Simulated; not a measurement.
# F6SnCd, r2SCAN: a self-consistent calculation at fixed positions

Program: an electronic-structure code (development build), plane waves with its own PAW datasets. The cell is a crystal's, with a point defect. It was generated, and needn't be a real material.

## Input

Lengths are in Å, energies in eV and positions fractional. Keys for the starting density, mixing and convergence are left out.

```yaml
crystal:
  lattice:
    - [5.319539, 0.153004, 0.159905]
    - [-2.527264, 4.607901, -0.051412]
    - [0.05529, -3.093331, 4.664216]
  atoms:
    - { symbol: F, position: [0.406408, 0.236508, 0.254677] }
    - { symbol: F, position: [0.999265, 0.410103, 0.238858] }
    - { symbol: F, position: [0.815191, 0.841395, 0.248415] }
    - { symbol: F, position: [0.579386, 0.779204, 0.757989] }
    - { symbol: F, position: [0.987332, 0.564256, 0.757156] }
    - { symbol: Sn, position: [0.188, 0.182431, 0.740705] }
    - { symbol: Cd, position: [0.487508, 0.992108, 0.490943] }
    - { symbol: F, position: [0.007007, 0.015331, 0.013095] }
kpoints:
  mp_grid: { grid: [4, 5, 4], shift: [0.0, 0.5, 0.0] }
magnetization:
  spin_polarized: false
scf:
  occupations: { method: fermi_dirac }
  lower_state_search: "off"
hamiltonian:
  pseudopotentials: { kind: paw }
  xc: r2scan
basis:
  ecutwfc: 500
```

## Result

- Free energy: -19154.5808 eV per cell, -2394.3226 eV per atom (its zero depends on the PAW datasets)
- Energy extrapolated to zero smearing: -19154.4524 eV per cell
- Valence electrons: 76
- k-points at the start of the run: 42
- Spin: not polarised

Electrons near each atom are the smooth valence density's integral over a sphere (radii in Å: F 0.96, Sn 1.40, Cd 1.40). The spheres may overlap, only waves up to 11 Å⁻¹ are summed, and the values aren't ionic charges.

| Atom | Electrons |
|---|---|
| F 1 | 6.56 |
| F 2 | 6.51 |
| F 3 | 6.62 |
| F 4 | 6.58 |
| F 5 | 6.56 |
| Sn 6 | 11.94 |
| Cd 7 | 18.57 |
| F 8 | 6.52 |

Long-wave Fourier components of the smooth valence density, as the integral over the cell of the density times exp(-iG·r), in electrons:

| h k l | d, Å | Re | Im |
|---|---|---|---|
| 0 0 1 | 4.677 | -9.97 | 2.67 |
| 1 0 0 | 4.565 | -1.94 | -5.24 |
| 0 1 -1 | 4.425 | -6.99 | 0.13 |
| 1 -1 0 | 4.235 | 0.50 | 1.17 |
| 0 1 0 | 3.910 | 19.5 | -4.34 |
| 1 -1 1 | 3.875 | 16.3 | 3.85 |
| 1 0 -1 | 3.820 | 13.8 | 0.76 |
| 1 0 1 | 2.900 | 24.9 | 2.44 |
| 0 1 -2 | 2.793 | 21.2 | 2.85 |
| 1 1 -1 | 2.758 | 3.89 | 3.50 |
| 1 -1 -1 | 2.708 | 19.6 | -0.27 |
| 2 -1 0 | 2.653 | 3.95 | -1.55 |
| 1 -2 1 | 2.625 | 1.49 | 1.58 |
| 1 -1 2 | 2.433 | -13.6 | -3.61 |

This state isn't known to be the ground state.
